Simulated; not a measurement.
# Zn2V4O8, PBE: a self-consistent calculation at fixed positions

Program: an electronic-structure code (development build), plane waves with its own PAW datasets. The cell matches entry 9012331 of the Crystallography Open Database, at 1.022 times its volume per atom.

## Input

Lengths are in Å, energies in eV and positions fractional. Keys for the starting density, mixing and convergence are left out.

```yaml
crystal:
  lattice:
    - [0.0, 4.234884, 4.234884]
    - [4.234884, 0.0, 4.234884]
    - [4.234884, 4.234884, 0.0]
  atoms:
    - { symbol: Zn, position: [0.0, 0.0, 0.0] }
    - { symbol: Zn, position: [0.25, 0.25, 0.25] }
    - { symbol: V, position: [0.625, 0.625, 0.625] }
    - { symbol: V, position: [0.125, 0.625, 0.625] }
    - { symbol: V, position: [0.625, 0.625, 0.125] }
    - { symbol: V, position: [0.625, 0.125, 0.625] }
    - { symbol: O, position: [0.385, 0.385, 0.385] }
    - { symbol: O, position: [0.405, 0.865, 0.865] }
    - { symbol: O, position: [0.385, 0.385, 0.845] }
    - { symbol: O, position: [0.865, 0.405, 0.865] }
    - { symbol: O, position: [0.845, 0.385, 0.385] }
    - { symbol: O, position: [0.865, 0.865, 0.865] }
    - { symbol: O, position: [0.385, 0.845, 0.385] }
    - { symbol: O, position: [0.865, 0.865, 0.405] }
kpoints:
  mp_grid: { grid: [4, 4, 4], shift: [0.0, 0.0, 0.0] }
magnetization:
  spin_polarized: false
scf:
  occupations: { method: fermi_dirac }
  lower_state_search: "off"
hamiltonian:
  pseudopotentials: { kind: paw }
  xc: pbe
basis:
  ecutwfc: 420
```

## Result

- Free energy: -22834.6840 eV per cell, -1631.0489 eV per atom (its zero depends on the PAW datasets)
- Energy extrapolated to zero smearing: -22834.4532 eV per cell
- Valence electrons: 124
- k-points at the start of the run: 8
- Spin: not polarised

Electrons near each atom are the smooth valence density's integral over a sphere (radii in Å: Zn 1.40, V 1.40, O 0.95). The spheres may overlap, only waves up to 11 Å⁻¹ are summed, and the values aren't ionic charges.

| Atom | Electrons |
|---|---|
| Zn 1 | 11.75 |
| Zn 2 | 11.75 |
| V 3 | 12.74 |
| V 4 | 12.74 |
| V 5 | 12.74 |
| V 6 | 12.74 |
| O 7 | 5.72 |
| O 8 | 5.72 |
| O 9 | 5.72 |
| O 10 | 5.72 |
| O 11 | 5.72 |
| O 12 | 5.72 |
| O 13 | 5.72 |
| O 14 | 5.72 |

Long-wave Fourier components of the smooth valence density, as its integral over the cell times exp(-iG·r), in electrons:

| h k l | d, Å | Re | Im |
|---|---|---|---|
| 0 0 1 | 4.890 | -7.71 | 7.71 |
| 0 1 0 | 4.890 | -7.71 | 7.71 |
| 1 0 0 | 4.890 | -7.71 | 7.71 |
| 1 1 1 | 4.890 | -7.71 | -7.71 |
| 1 2 1 | 2.994 | 17.3 | 0.00 |
| 2 1 1 | 2.994 | 17.3 | 0.00 |
| 0 1 -1 | 2.994 | 17.3 | 0.00 |
| 1 0 -1 | 2.994 | 17.3 | 0.00 |
| 1 1 2 | 2.994 | 17.3 | 0.00 |
| 1 -1 0 | 2.994 | 17.3 | 0.00 |
| 0 1 2 | 2.554 | 17.3 | 17.3 |
| 0 2 1 | 2.554 | 17.3 | 17.3 |
| 1 0 2 | 2.554 | 17.3 | 17.3 |
| 1 1 -1 | 2.554 | 17.3 | -17.3 |

This state isn't known to be the ground state.
